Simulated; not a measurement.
# Rb2F6Ge, r2SCAN: a self-consistent calculation at fixed positions

Program: an electronic-structure code (development build), plane waves with its own PAW datasets. The cell matches entry 4124692 of the Crystallography Open Database, at 0.995 times its volume per atom.

## Input

Lengths are in Å, energies in eV and positions fractional. Keys for the starting density, mixing and convergence are left out.

```yaml
crystal:
  lattice:
    - [5.809865, 0.0, 0.0]
    - [-2.904932, 5.031493, 0.0]
    - [0.0, 0.0, 4.781659]
  atoms:
    - { symbol: Rb, position: [0.3333, 0.6667, 0.695] }
    - { symbol: Rb, position: [0.6667, 0.3333, 0.305] }
    - { symbol: F, position: [0.144, 0.856, 0.213] }
    - { symbol: F, position: [0.144, 0.288, 0.213] }
    - { symbol: F, position: [0.712, 0.856, 0.213] }
    - { symbol: F, position: [0.856, 0.144, 0.787] }
    - { symbol: F, position: [0.288, 0.144, 0.787] }
    - { symbol: F, position: [0.856, 0.712, 0.787] }
    - { symbol: Ge, position: [0.0, 0.0, 0.0] }
kpoints:
  mp_grid: { grid: [4, 4, 4], shift: [0.0, 0.0, 0.0] }
magnetization:
  spin_polarized: false
scf:
  occupations: { method: fermi_dirac }
  lower_state_search: "off"
hamiltonian:
  pseudopotentials: { kind: paw }
  xc: r2scan
basis:
  ecutwfc: 500
```

## Result

- Free energy: -15726.9417 eV per cell, -1747.4380 eV per atom (its zero depends on the PAW datasets)
- Energy extrapolated to zero smearing: -15726.9417 eV per cell
- Valence electrons: 74
- k-points at the start of the run: 24
- Spin: not polarised

Electrons near each atom are the smooth valence density's integral over a sphere (radii in Å: Rb 1.40, F 0.96, Ge 1.40). The spheres may overlap, only waves up to 11 Å⁻¹ are summed, and the values aren't ionic charges.

| Atom | Electrons |
|---|---|
| Rb 1 | 7.47 |
| Rb 2 | 7.47 |
| F 3 | 6.80 |
| F 4 | 6.80 |
| F 5 | 6.80 |
| F 6 | 6.80 |
| F 7 | 6.80 |
| F 8 | 6.80 |
| Ge 9 | 15.86 |

Long-wave Fourier components of the smooth valence density, as its integral over the cell times exp(-iG·r), in electrons:

| h k l | d, Å | Re | Im |
|---|---|---|---|
| 0 1 0 | 5.032 | 18.1 | 0.00 |
| 1 0 0 | 5.032 | 18.1 | 0.00 |
| 1 -1 0 | 5.032 | 18.1 | 0.00 |
| 0 0 1 | 4.782 | 16.0 | 0.00 |
| 0 1 1 | 3.466 | 13.3 | 0.00 |
| 0 1 -1 | 3.466 | 15.5 | 0.00 |
| 1 0 1 | 3.466 | 15.5 | 0.00 |
| 1 0 -1 | 3.466 | 13.3 | 0.00 |
| 1 -1 1 | 3.466 | 13.3 | 0.00 |
| 1 -1 -1 | 3.466 | 15.5 | 0.00 |
| 1 1 0 | 2.905 | 8.33 | 0.00 |
| 1 -2 0 | 2.905 | 8.33 | 0.00 |
| 2 -1 0 | 2.905 | 8.33 | 0.00 |
| 0 2 0 | 2.516 | -8.13 | 0.00 |

This state isn't known to be the ground state.
